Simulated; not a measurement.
# Cs3GeF6, PBE: a self-consistent calculation at fixed positions

Program: an electronic-structure code (development build), plane waves with its own PAW datasets. The cell is a known structure type with other elements put in, then strained and with its atoms displaced. It was generated, and needn't be a real material.

## Input

Lengths are in Å, energies in eV and positions fractional. Keys for the starting density, mixing and convergence are left out.

```yaml
crystal:
  lattice:
    - [0.061471, 4.357121, 4.500118]
    - [4.736209, -0.174221, 4.73581]
    - [4.643963, 4.500566, -0.081975]
  atoms:
    - { symbol: Cs, position: [0.721062, 0.729939, 0.780246] }
    - { symbol: Cs, position: [0.252821, 0.242908, 0.23365] }
    - { symbol: Cs, position: [0.003021, 0.997973, 0.992169] }
    - { symbol: Ge, position: [0.50775, 0.479068, 0.498502] }
    - { symbol: F, position: [0.300384, 0.732617, 0.688338] }
    - { symbol: F, position: [0.684238, 0.284601, 0.693118] }
    - { symbol: F, position: [0.71012, 0.280371, 0.317172] }
    - { symbol: F, position: [0.292742, 0.696566, 0.272665] }
    - { symbol: F, position: [0.703242, 0.704775, 0.287303] }
    - { symbol: F, position: [0.3042, 0.300709, 0.693012] }
kpoints:
  mp_grid: { grid: [4, 3, 4], shift: [0.0, 0.5, 0.0] }
magnetization:
  spin_polarized: false
scf:
  occupations: { method: fermi_dirac }
  lower_state_search: "off"
hamiltonian:
  pseudopotentials: { kind: paw }
  xc: pbe
basis:
  ecutwfc: 420
```

## Result

- Free energy: -26164.0525 eV per cell, -2616.4053 eV per atom (its zero depends on the PAW datasets)
- Energy extrapolated to zero smearing: -26163.9972 eV per cell
- Valence electrons: 83
- k-points at the start of the run: 26
- Spin: not polarised

Electrons near each atom are the smooth valence density's integral over a sphere (radii in Å: Cs 1.40, Ge 1.40, F 0.96). The spheres may overlap, only waves up to 11 Å⁻¹ are summed, and the values aren't ionic charges.

| Atom | Electrons |
|---|---|
| Cs 1 | 6.70 |
| Cs 2 | 6.70 |
| Cs 3 | 6.77 |
| Ge 4 | 14.95 |
| F 5 | 6.70 |
| F 6 | 6.84 |
| F 7 | 6.78 |
| F 8 | 6.71 |
| F 9 | 6.71 |
| F 10 | 6.78 |

Long-wave Fourier components of the smooth valence density, as its integral over the cell times exp(-iG·r), in electrons:

| h k l | d, Å | Re | Im |
|---|---|---|---|
| 0 1 0 | 5.515 | -15.6 | -1.40 |
| 0 0 1 | 5.374 | -16.3 | -0.42 |
| 1 1 1 | 5.241 | -17.4 | -1.52 |
| 1 0 0 | 5.152 | -19.1 | 0.17 |
| 0 1 1 | 4.657 | 20.6 | 4.78 |
| 1 1 0 | 4.649 | 21.2 | 0.23 |
| 1 0 1 | 4.508 | 21.1 | -2.66 |
| 0 1 -1 | 3.354 | 12.4 | 2.89 |
| 1 2 1 | 3.345 | 11.7 | 8.63 |
| 1 -1 0 | 3.247 | 11.9 | -2.07 |
| 1 0 -1 | 3.238 | 13.2 | 0.59 |
| 1 1 2 | 3.231 | 13.5 | 0.49 |
| 2 1 1 | 3.130 | 12.9 | -2.28 |
| 1 2 0 | 2.879 | 0.80 | -2.60 |

This state isn't known to be the ground state.
